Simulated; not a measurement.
# Nb2O2Re2, PBEsol with spin-orbit coupling: a self-consistent calculation at fixed positions

Program: an electronic-structure code (development build), plane waves with its own PAW datasets. The cell is a known structure type with other elements put in, then strained and with its atoms displaced. It was generated, and needn't be a real material.

## Input

Lengths are in Å, energies in eV and positions fractional. Keys for the starting density, mixing and convergence are left out.

```yaml
crystal:
  lattice:
    - [3.432272, 0.107519, 0.035374]
    - [0.107519, 3.459347, -0.057657]
    - [0.059885, -0.097609, 5.911468]
  atoms:
    - { symbol: Nb, position: [0.971264, 0.501944, 0.170422], spin: 1, spin_axis: [0.01013, -0.01651, 0.99981] }
    - { symbol: Nb, position: [0.486666, 0.024684, 0.833969], spin: 1, spin_axis: [0.01013, -0.01651, 0.99981] }
    - { symbol: O, position: [0.935705, 0.01837, 0.985843] }
    - { symbol: O, position: [0.48951, 0.503958, 0.992576] }
    - { symbol: Re, position: [0.988652, 0.510669, 0.62369], spin: 2, spin_axis: [0.01013, -0.01651, 0.99981] }
    - { symbol: Re, position: [0.488478, 0.964644, 0.335826], spin: 2, spin_axis: [0.01013, -0.01651, 0.99981] }
kpoints:
  mp_grid: { grid: [5, 5, 3], shift: [0.0, 0.5, 0.5] }
magnetization:
  noncollinear: true
  spin_orbit: true
scf:
  occupations: { method: fermi_dirac, width: 0.061 }
hamiltonian:
  pseudopotentials: { kind: paw_fr }
  xc: pbesol
basis:
  ecutwfc: 420
```

## Result

- Free energy: -31636.2472 eV per cell, -5272.7079 eV per atom (its zero depends on the PAW datasets)
- Energy extrapolated to zero smearing: -31636.2213 eV per cell
- Valence electrons: 68
- k-points at the start of the run: 75
- Spin: spinor wavefunctions, with every site's spin moment under 0.01 μB

Electrons near each atom are the smooth valence density's integral over a sphere (radii in Å: Nb 1.40, O 0.95, Re 1.40). The spheres may overlap, only waves up to 11 Å⁻¹ are summed, and the values aren't ionic charges.

| Atom | Electrons |
|---|---|
| Nb 1 | 12.51 |
| Nb 2 | 12.74 |
| O 3 | 6.03 |
| O 4 | 6.01 |
| Re 5 | 13.77 |
| Re 6 | 13.92 |

Long-wave Fourier components of the smooth valence density, as its integral over the cell times exp(-iG·r), in electrons:

| h k l | d, Å | Re | Im |
|---|---|---|---|
| 0 0 1 | 5.908 | 5.87 | -1.43 |
| 0 1 0 | 3.453 | -0.36 | 1.19 |
| 1 0 0 | 3.427 | -0.45 | 2.29 |
| 0 1 -1 | 3.026 | -0.39 | -1.63 |
| 1 0 1 | 2.993 | -1.72 | 2.73 |
| 0 0 2 | 2.954 | -2.13 | 0.44 |
| 0 1 1 | 2.938 | 3.96 | -2.81 |
| 1 0 -1 | 2.936 | -2.66 | 0.47 |
| 1 1 0 | 2.513 | -16.3 | -1.22 |
| 1 -1 0 | 2.359 | -14.8 | 0.07 |
| 1 1 -1 | 2.319 | 12.0 | 0.63 |
| 1 1 1 | 2.305 | 6.76 | 3.04 |
| 0 1 -2 | 2.284 | -2.56 | -19.6 |
| 1 0 2 | 2.262 | 3.80 | -17.2 |

This state isn't known to be the ground state.
